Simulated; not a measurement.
# Sr2Co2Ga4, PBE: a self-consistent calculation at fixed positions

Program: an electronic-structure code (development build), plane waves with its own PAW datasets. The cell is a known structure type with other elements put in, at an estimated volume. It was generated, and needn't be a real material.

## Input

Lengths are in Å, energies in eV and positions fractional. Keys for the starting density, mixing and convergence are left out.

```yaml
crystal:
  lattice:
    - [4.401747, 0.0, 0.0]
    - [0.0, 8.602321, 0.0]
    - [-0.033016, 0.0, 4.398734]
  atoms:
    - { symbol: Sr, position: [0.75, 0.1976, 0.75] }
    - { symbol: Sr, position: [0.25, 0.8024, 0.25] }
    - { symbol: Co, position: [0.75, 0.5938, 0.75] }
    - { symbol: Co, position: [0.25, 0.4062, 0.25] }
    - { symbol: Ga, position: [0.75, 0.849, 0.75] }
    - { symbol: Ga, position: [0.25, 0.151, 0.25] }
    - { symbol: Ga, position: [0.75, 0.5, 0.25] }
    - { symbol: Ga, position: [0.25, 0.5, 0.75] }
kpoints:
  mp_grid: { grid: [4, 2, 4], shift: [0.0, 0.5, 0.5] }
magnetization:
  spin_polarized: false
scf:
  occupations: { method: cold, width: 0.0119 }
  lower_state_search: "off"
hamiltonian:
  pseudopotentials: { kind: paw }
  xc: pbe
basis:
  ecutwfc: 420
```

## Result

- Free energy: -32473.8270 eV per cell, -4059.2284 eV per atom (its zero depends on the PAW datasets)
- Energy extrapolated to zero smearing: -32473.8267 eV per cell
- Valence electrons: 106
- k-points at the start of the run: 8
- Spin: not polarised

Electrons near each atom are the smooth valence density's integral over a sphere (radii in Å: Sr 1.40, Co 1.39, Ga 1.40). The spheres may overlap, only waves up to 11 Å⁻¹ are summed, and the values aren't ionic charges.

| Atom | Electrons |
|---|---|
| Sr 1 | 8.11 |
| Sr 2 | 8.11 |
| Co 3 | 16.98 |
| Co 4 | 16.98 |
| Ga 5 | 12.09 |
| Ga 6 | 12.09 |
| Ga 7 | 12.33 |
| Ga 8 | 12.33 |

Long-wave Fourier components of the smooth valence density, as its integral over the cell times exp(-iG·r), in electrons:

| h k l | d, Å | Re | Im |
|---|---|---|---|
| 0 1 0 | 8.602 | -31.7 | 0.00 |
| 0 2 0 | 4.301 | 15.4 | 0.00 |
| 1 1 0 | 3.918 | -21.1 | 0.00 |
| 1 -1 0 | 3.918 | 21.1 | 0.00 |
| 0 1 1 | 3.916 | -21.1 | 0.00 |
| 0 1 -1 | 3.916 | 21.1 | 0.00 |
| 1 0 -1 | 3.123 | 35.4 | 0.00 |
| 1 0 1 | 3.100 | -35.3 | 0.00 |
| 1 2 0 | 3.076 | 12.1 | 0.00 |
| 1 -2 0 | 3.076 | -12.1 | 0.00 |
| 0 2 1 | 3.075 | 12.1 | 0.00 |
| 0 2 -1 | 3.075 | -12.1 | 0.00 |
| 1 1 -1 | 2.936 | 10.5 | 0.00 |
| 1 -1 -1 | 2.936 | 10.5 | 0.00 |

This state isn't known to be the ground state.
